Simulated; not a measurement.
# Gd2Sb2, r2SCAN +U: a self-consistent calculation at fixed positions

Program: an electronic-structure code (development build), plane waves with its own PAW datasets. The cell matches entry 9008639 of the Crystallography Open Database, at 0.989 times its volume per atom.

## Input

Lengths are in Å, energies in eV and positions fractional. Keys for the starting density, mixing and convergence are left out.

```yaml
crystal:
  lattice:
    - [3.09708385, 3.09708385, 6.19416771]
    - [-3.09708385, 3.09708385, 0.0]
    - [3.09708385, 3.09708385, 0.0]
  atoms:
    - { symbol: Gd, position: [0.0, 0.0, 0.0] }
    - { symbol: Gd, position: [0.5, 0.5, 0.0] }
    - { symbol: Sb, position: [0.0, 0.5, 0.5] }
    - { symbol: Sb, position: [0.5, 0.0, 0.5] }
kpoints:
  mp_grid: { grid: [3, 4, 5], shift: [0.5, 0.5, 0.5] }
magnetization:
  spin_polarized: true
scf:
  occupations: { method: fermi_dirac, width: 0.0549 }
hamiltonian:
  pseudopotentials: { kind: paw }
  xc: r2scan
  hubbard:
    projectors: all-electron-ortho-atomic
    sites: [{ species: Gd, l: f, u_eff: 6.6 }]
basis:
  ecutwfc: 500
```

## Result

- Free energy: -31695.8317 eV per cell, -7923.9579 eV per atom (its zero depends on the PAW datasets)
- Energy extrapolated to zero smearing: -31695.8293 eV per cell
- Valence electrons: 66
- k-points at the start of the run: 30 (the crystal's symmetry wasn't imposed)
- Spin: collinear
- Total spin moment of the cell: about 0.0 μB

Electrons near each atom are the smooth valence density's integral over a sphere (radii in Å: Gd 1.40, Sb 1.40). The spheres may overlap, only waves up to 11 Å⁻¹ are summed, and the values aren't ionic charges. The spin moments are the program's own, from other spheres that don't overlap.

| Atom | Electrons | Spin moment, μB |
|---|---|---|
| Gd 1 | 15.64 | -7.11 |
| Gd 2 | 15.64 | 7.11 |
| Sb 3 | 13.36 | 0.05 |
| Sb 4 | 13.36 | -0.05 |

Long-wave Fourier components of the smooth valence density, as its integral over the cell times exp(-iG·r), in electrons:

| h k l | d, Å | Re | Im |
|---|---|---|---|
| 2 0 1 | 3.576 | 3.16 | 0.00 |
| 0 0 1 | 3.576 | 3.16 | 0.00 |
| 1 1 0 | 3.576 | 3.17 | 0.00 |
| 1 -1 0 | 3.576 | 3.17 | 0.00 |
| 2 0 0 | 3.097 | 39.5 | 0.00 |
| 1 1 1 | 3.097 | 39.5 | 0.00 |
| 1 -1 1 | 3.097 | 39.5 | 0.00 |
| 3 1 1 | 2.190 | 27.7 | 0.00 |
| 3 -1 1 | 2.190 | 27.7 | 0.00 |
| 1 1 -1 | 2.190 | 27.7 | 0.00 |
| 1 -1 -1 | 2.190 | 27.7 | 0.00 |
| 0 2 0 | 2.190 | 27.7 | 0.00 |
| 2 0 2 | 2.190 | 27.7 | 0.00 |
| 2 0 -1 | 1.868 | 1.09 | 0.00 |

This state isn't known to be the ground state.
